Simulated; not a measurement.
# Ge4Ru4Yb2, r2SCAN +U: a self-consistent calculation at fixed positions

Program: an electronic-structure code (development build), plane waves with its own PAW datasets. The cell matches entry 1538038 of the Crystallography Open Database, at 1.028 times its volume per atom.

## Input

Lengths are in Å, energies in eV and positions fractional. Keys for the starting density, mixing and convergence are left out.

```yaml
crystal:
  lattice:
    - [-2.12066421, 2.12066421, 4.92601588]
    - [4.24132843, -4.24132843, 9.85203175]
    - [2.12066421, 2.12066421, -4.92601588]
  atoms:
    - { symbol: Ge, position: [0.375, 0.1875, 0.0] }
    - { symbol: Ge, position: [0.375, 0.6875, 0.0] }
    - { symbol: Ge, position: [0.625, 0.3125, 0.0] }
    - { symbol: Ge, position: [0.625, 0.8125, 0.0] }
    - { symbol: Ru, position: [0.75, 0.125, 0.5], spin: 2.0 }
    - { symbol: Ru, position: [0.75, 0.625, 0.5], spin: 2.0 }
    - { symbol: Ru, position: [0.25, 0.375, 0.5], spin: 2.0 }
    - { symbol: Ru, position: [0.25, 0.875, 0.5], spin: 2.0 }
    - { symbol: Yb, position: [0.0, 0.0, 0.0], spin: 1.0 }
    - { symbol: Yb, position: [0.0, 0.5, 0.0], spin: 1.0 }
kpoints:
  mp_grid: { grid: [5, 3, 6], shift: [0.0, 0.0, 0.0] }
magnetization:
  spin_polarized: true
scf:
  occupations: { method: fermi_dirac }
hamiltonian:
  pseudopotentials: { kind: paw }
  xc: r2scan
  hubbard:
    projectors: all-electron-ortho-atomic
    sites:
      - { species: Ru, l: d, u_eff: 3.81 }
      - { species: Yb, l: f, u_eff: 7.06 }
basis:
  ecutwfc: 500
```

## Result

- Free energy: -68377.2863 eV per cell, -6837.7286 eV per atom (its zero depends on the PAW datasets)
- Energy extrapolated to zero smearing: -68377.2237 eV per cell
- Valence electrons: 168
- k-points at the start of the run: 46 (the crystal's symmetry wasn't imposed)
- Spin: collinear
- Total spin moment of the cell: about 1.6 μB

Electrons near each atom are the smooth valence density's integral over a sphere (radii in Å: Ge 1.40, Ru 1.40, Yb 1.40). The spheres may overlap, only waves up to 11 Å⁻¹ are summed, and the values aren't ionic charges. The spin moments are the program's own, from other spheres that don't overlap.

| Atom | Electrons | Spin moment, μB |
|---|---|---|
| Ge 1 | 13.49 | -0.02 |
| Ge 2 | 13.50 | -0.07 |
| Ge 3 | 13.49 | -0.02 |
| Ge 4 | 13.50 | -0.07 |
| Ru 5 | 15.44 | -0.11 |
| Ru 6 | 15.38 | 0.92 |
| Ru 7 | 15.44 | -0.11 |
| Ru 8 | 15.38 | 0.92 |
| Yb 9 | 22.07 | 0.00 |
| Yb 10 | 22.07 | -0.01 |

Long-wave Fourier components of the smooth valence density, as its integral over the cell times exp(-iG·r), in electrons:

| h k l | d, Å | Re | Im |
|---|---|---|---|
| 0 1 0 | 7.791 | 0.00 | -0.04 |
| 1 1 -1 | 5.193 | 0.00 | -0.03 |
| 1 2 -1 | 4.926 | -12.1 | 0.00 |
| 1 0 -1 | 3.896 | 6.54 | 0.00 |
| 0 2 0 | 3.896 | 6.47 | 0.00 |
| 0 2 -1 | 3.896 | 6.49 | 0.00 |
| 1 0 0 | 3.896 | 6.49 | 0.00 |
| 1 -1 0 | 3.725 | 0.00 | 0.12 |
| 0 1 -1 | 3.725 | 0.00 | 0.12 |
| 1 3 -1 | 3.574 | 0.00 | 0.10 |
| 0 3 -1 | 3.285 | 0.00 | 0.08 |
| 1 1 0 | 3.285 | 0.00 | 0.08 |
| 1 -2 0 | 2.999 | 32.9 | 0.00 |
| 0 0 1 | 2.999 | 32.9 | 0.00 |

This state isn't known to be the ground state.
